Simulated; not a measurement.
# CoN6C6H3, r2SCAN: a self-consistent calculation at fixed positions

Program: an electronic-structure code (development build), plane waves with its own PAW datasets. The cell matches entry 4124086 of the Crystallography Open Database, at 1.027 times its volume per atom.

## Input

Lengths are in Å, energies in eV and positions fractional. Keys for the starting density, mixing and convergence are left out.

```yaml
crystal:
  lattice:
    - [6.470771, 0.0, 0.0]
    - [-3.235386, 5.603853, 0.0]
    - [0.0, 0.0, 5.77131]
  atoms:
    - { symbol: Co, position: [0.0, 0.0, 0.0] }
    - { symbol: "N", position: [0.37647, 0.0, 0.32137] }
    - { symbol: "N", position: [0.0, 0.37647, 0.32137] }
    - { symbol: "N", position: [0.62353, 0.62353, 0.32137] }
    - { symbol: "N", position: [0.0, 0.62353, 0.67863] }
    - { symbol: "N", position: [0.62353, 0.0, 0.67863] }
    - { symbol: "N", position: [0.37647, 0.37647, 0.67863] }
    - { symbol: C, position: [0.23758, 0.0, 0.19419] }
    - { symbol: C, position: [0.0, 0.23758, 0.19419] }
    - { symbol: C, position: [0.76242, 0.76242, 0.19419] }
    - { symbol: C, position: [0.0, 0.76242, 0.80581] }
    - { symbol: C, position: [0.76242, 0.0, 0.80581] }
    - { symbol: C, position: [0.23758, 0.23758, 0.80581] }
    - { symbol: H, position: [0.5, 0.0, 0.5] }
    - { symbol: H, position: [0.0, 0.5, 0.5] }
    - { symbol: H, position: [0.5, 0.5, 0.5] }
kpoints:
  mp_grid: { grid: [3, 3, 3], shift: [0.0, 0.0, 0.0] }
magnetization:
  spin_polarized: false
scf:
  occupations: { method: gaussian, width: 0.1246 }
  lower_state_search: "off"
hamiltonian:
  pseudopotentials: { kind: paw }
  xc: r2scan
basis:
  ecutwfc: 500
```

## Result

- Free energy: -8993.3797 eV per cell, -562.0862 eV per atom (its zero depends on the PAW datasets)
- Energy extrapolated to zero smearing: -8993.3797 eV per cell
- Valence electrons: 74
- k-points at the start of the run: 7
- Spin: not polarised

Electrons near each atom are the smooth valence density's integral over a sphere (radii in Å: Co 1.39, N 1.02, C 1.06, H 0.66). The spheres may overlap, only waves up to 11 Å⁻¹ are summed, and the values aren't ionic charges.

| Atom | Electrons |
|---|---|
| Co 1 | 18.26 |
| N 2 | 5.39 |
| N 3 | 5.39 |
| N 4 | 5.39 |
| N 5 | 5.39 |
| N 6 | 5.39 |
| N 7 | 5.39 |
| C 8 | 4.61 |
| C 9 | 4.61 |
| C 10 | 4.61 |
| C 11 | 4.61 |
| C 12 | 4.61 |
| C 13 | 4.61 |
| H 14 | 0.66 |
| H 15 | 0.66 |
| H 16 | 0.66 |

Long-wave Fourier components of the smooth valence density, as its integral over the cell times exp(-iG·r), in electrons:

| h k l | d, Å | Re | Im |
|---|---|---|---|
| 0 0 1 | 5.771 | 8.34 | 0.00 |
| 1 0 0 | 5.604 | 18.4 | 0.00 |
| 1 -1 0 | 5.604 | 18.4 | 0.00 |
| 0 1 0 | 5.604 | 18.4 | 0.00 |
| 0 1 1 | 4.020 | 18.5 | 0.00 |
| 0 1 -1 | 4.020 | 18.5 | 0.00 |
| 1 0 1 | 4.020 | 18.5 | 0.00 |
| 1 0 -1 | 4.020 | 18.5 | 0.00 |
| 1 -1 1 | 4.020 | 18.5 | 0.00 |
| 1 -1 -1 | 4.020 | 18.5 | 0.00 |
| 2 -1 0 | 3.235 | -1.46 | 0.00 |
| 1 1 0 | 3.235 | -1.46 | 0.00 |
| 1 -2 0 | 3.235 | -1.46 | 0.00 |
| 0 0 2 | 2.886 | -8.22 | 0.00 |

This state isn't known to be the ground state.
